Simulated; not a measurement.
# CoMg15O16, PBE +U: a self-consistent calculation at fixed positions

Program: an electronic-structure code (development build), plane waves with its own PAW datasets. The cell is a crystal's, with a point defect. It was generated, and needn't be a real material.

## Input

Lengths are in Å, energies in eV and positions fractional. Keys for the starting density, mixing and convergence are left out.

```yaml
crystal:
  lattice:
    - [-4.26365081, 4.26365081, 4.26365081]
    - [4.26365081, -4.26365081, 4.26365081]
    - [4.26365081, 4.26365081, -4.26365081]
  atoms:
    - { symbol: Co, position: [0.0, 0.0, 0.0], spin: 3.0 }
    - { symbol: Mg, position: [0.0, 0.25, 0.75] }
    - { symbol: Mg, position: [0.0, 0.5, 0.5] }
    - { symbol: Mg, position: [0.0, 0.75, 0.25] }
    - { symbol: Mg, position: [0.25, 0.0, 0.75] }
    - { symbol: Mg, position: [0.25, 0.25, 0.5] }
    - { symbol: Mg, position: [0.25, 0.5, 0.25] }
    - { symbol: Mg, position: [0.25, 0.75, 0.0] }
    - { symbol: Mg, position: [0.5, 0.0, 0.5] }
    - { symbol: Mg, position: [0.5, 0.25, 0.25] }
    - { symbol: Mg, position: [0.5, 0.5, 0.0] }
    - { symbol: Mg, position: [0.5, 0.75, 0.75] }
    - { symbol: Mg, position: [0.75, 0.0, 0.25] }
    - { symbol: Mg, position: [0.75, 0.25, 0.0] }
    - { symbol: Mg, position: [0.75, 0.5, 0.75] }
    - { symbol: Mg, position: [0.75, 0.75, 0.5] }
    - { symbol: O, position: [0.5, 0.5, 0.5] }
    - { symbol: O, position: [0.5, 0.75, 0.25] }
    - { symbol: O, position: [0.5, 0.0, 0.0] }
    - { symbol: O, position: [0.5, 0.25, 0.75] }
    - { symbol: O, position: [0.75, 0.5, 0.25] }
    - { symbol: O, position: [0.73359551, 0.73359551, 0.0] }
    - { symbol: O, position: [0.73359551, 0.0, 0.73359551] }
    - { symbol: O, position: [0.75, 0.25, 0.5] }
    - { symbol: O, position: [0.0, 0.5, 0.0] }
    - { symbol: O, position: [0.0, 0.73359551, 0.73359551] }
    - { symbol: O, position: [0.0, 0.0, 0.5] }
    - { symbol: O, position: [0.0, 0.26640449, 0.26640449] }
    - { symbol: O, position: [0.25, 0.5, 0.75] }
    - { symbol: O, position: [0.25, 0.75, 0.5] }
    - { symbol: O, position: [0.26640449, 0.0, 0.26640449] }
    - { symbol: O, position: [0.26640449, 0.26640449, 0.0] }
kpoints:
  mp_grid: { grid: [3, 3, 3], shift: [0.5, 0.5, 0.5] }
magnetization:
  spin_polarized: true
scf:
  occupations: { method: fermi_dirac, width: 0.0135 }
hamiltonian:
  pseudopotentials: { kind: paw }
  xc: pbe
  hubbard:
    projectors: all-electron-ortho-atomic
    sites: [{ species: Co, l: d, u_eff: 3.43 }]
basis:
  ecutwfc: 420
```

## Result

- Free energy: -43102.9526 eV per cell, -1346.9673 eV per atom (its zero depends on the PAW datasets)
- Energy extrapolated to zero smearing: -43102.9526 eV per cell
- Valence electrons: 263
- k-points at the start of the run: 14 (the crystal's symmetry wasn't imposed)
- Spin: collinear

Electrons near each atom are the smooth valence density's integral over a sphere (radii in Å: Co 1.39, Mg 1.40, O 0.95). The spheres may overlap, only waves up to 11 Å⁻¹ are summed, and the values aren't ionic charges. The spin moments are the program's own, from other spheres that don't overlap.

| Atom | Electrons | Spin moment, μB |
|---|---|---|
| Co 1 | 16.05 | 2.61 |
| Mg 2 | 9.57 | 0.00 |
| Mg 3 | 9.84 | 0.00 |
| Mg 4 | 9.57 | 0.00 |
| Mg 5 | 9.56 | 0.00 |
| Mg 6 | 9.56 | 0.00 |
| Mg 7 | 9.57 | 0.00 |
| Mg 8 | 9.57 | 0.00 |
| Mg 9 | 9.84 | 0.00 |
| Mg 10 | 9.56 | 0.00 |
| Mg 11 | 9.84 | 0.00 |
| Mg 12 | 9.56 | 0.00 |
| Mg 13 | 9.56 | 0.00 |
| Mg 14 | 9.57 | 0.00 |
| Mg 15 | 9.57 | 0.00 |
| Mg 16 | 9.56 | 0.00 |
| O 17 | 5.77 | 0.00 |
| O 18 | 5.77 | 0.00 |
| O 19 | 5.77 | 0.00 |
| O 20 | 5.77 | 0.00 |
| O 21 | 5.77 | 0.00 |
| O 22 | 5.75 | 0.04 |
| O 23 | 5.75 | 0.04 |
| O 24 | 5.77 | 0.00 |
| O 25 | 5.77 | 0.00 |
| O 26 | 5.75 | 0.04 |
| O 27 | 5.77 | 0.00 |
| O 28 | 5.75 | 0.04 |
| O 29 | 5.77 | 0.00 |
| O 30 | 5.77 | 0.00 |
| O 31 | 5.75 | 0.04 |
| O 32 | 5.75 | 0.04 |

Eigenvalues of the Hubbard occupation matrices (spin up; spin down):

- Co 1 3d: 1.00 1.00 1.00 1.00 1.00; 0.05 0.14 0.14 0.99 0.99

Long-wave Fourier components of the smooth valence density, as its integral over the cell times exp(-iG·r), in electrons:

| h k l | d, Å | Re | Im |
|---|---|---|---|
| 0 0 1 | 6.030 | 4.11 | 0.00 |
| 0 1 0 | 6.030 | 4.12 | 0.00 |
| 0 1 -1 | 6.030 | 4.12 | 0.00 |
| 1 0 0 | 6.030 | 4.11 | 0.00 |
| 1 0 -1 | 6.030 | 4.11 | 0.00 |
| 1 -1 0 | 6.030 | 4.12 | 0.00 |
| 1 1 -1 | 4.264 | 6.36 | 0.00 |
| 1 -1 1 | 4.264 | 6.36 | 0.00 |
| 1 -1 -1 | 4.264 | 6.36 | 0.00 |
| 0 1 1 | 3.481 | 3.92 | 0.00 |
| 0 1 -2 | 3.481 | 3.92 | 0.00 |
| 1 0 1 | 3.481 | 3.91 | 0.00 |
| 1 0 -2 | 3.481 | 3.91 | 0.00 |
| 1 -2 0 | 3.481 | 3.95 | 0.00 |

This state isn't known to be the ground state.
